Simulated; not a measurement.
# VF3K, HSE06: a self-consistent calculation at fixed positions

Program: an electronic-structure code (development build), plane waves with its own PAW datasets. The cell matches entry 4344527 of the Crystallography Open Database, at 1.019 times its volume per atom.

## Input

Lengths are in Å, energies in eV and positions fractional. Keys for the starting density, mixing and convergence are left out.

```yaml
crystal:
  lattice:
    - [4.15663129, 0.0, 0.0]
    - [0.0, 4.15663129, 0.0]
    - [0.0, 0.0, 4.15663129]
  atoms:
    - { symbol: V, position: [0.5, 0.5, 0.5], spin: 2.0 }
    - { symbol: F, position: [0.5, 0.5, 0.0] }
    - { symbol: F, position: [0.0, 0.5, 0.5] }
    - { symbol: F, position: [0.5, 0.0, 0.5] }
    - { symbol: K, position: [0.0, 0.0, 0.0] }
kpoints:
  mp_grid: { grid: [4, 4, 4], shift: [0, 0, 0] }
magnetization:
  spin_polarized: true
scf:
  occupations: { method: fermi_dirac }
hamiltonian:
  pseudopotentials: { kind: paw }
  xc: hse06
basis:
  ecutwfc: 420
```

## Result

- Free energy: -6880.9830 eV per cell, -1376.1966 eV per atom (its zero depends on the PAW datasets)
- Energy extrapolated to zero smearing: -6880.9830 eV per cell
- Valence electrons: 43
- k-points at the start of the run: 10
- Spin: collinear
- Total spin moment of the cell: about 3.0 μB

Electrons near each atom are the smooth valence density's integral over a sphere (radii in Å: V 1.40, F 0.96, K 1.40). The spheres may overlap, only waves up to 11 Å⁻¹ are summed, and the values aren't ionic charges. The spin moments are the program's own, from other spheres that don't overlap.

| Atom | Electrons | Spin moment, μB |
|---|---|---|
| V 1 | 12.27 | 2.28 |
| F 2 | 6.77 | 0.03 |
| F 3 | 6.77 | 0.03 |
| F 4 | 6.77 | 0.03 |
| K 5 | 7.82 | 0.00 |

Long-wave Fourier components of the smooth valence density, as its integral over the cell times exp(-iG·r), in electrons:

| h k l | d, Å | Re | Im |
|---|---|---|---|
| 0 0 1 | 4.157 | -9.88 | 0.00 |
| 0 1 0 | 4.157 | -9.88 | 0.00 |
| 1 0 0 | 4.157 | -9.88 | 0.00 |
| 0 1 1 | 2.939 | 7.74 | 0.00 |
| 0 1 -1 | 2.939 | 7.74 | 0.00 |
| 1 0 1 | 2.939 | 7.74 | 0.00 |
| 1 0 -1 | 2.939 | 7.74 | 0.00 |
| 1 1 0 | 2.939 | 7.74 | 0.00 |
| 1 -1 0 | 2.939 | 7.74 | 0.00 |
| 1 1 1 | 2.400 | 11.2 | 0.00 |
| 1 1 -1 | 2.400 | 11.2 | 0.00 |
| 1 -1 1 | 2.400 | 11.2 | 0.00 |
| 1 -1 -1 | 2.400 | 11.2 | 0.00 |
| 0 0 2 | 2.078 | 21.8 | 0.00 |

This state isn't known to be the ground state. A hybrid can settle in a wrong state on a partly filled d or f shell, so these values are doubtful.
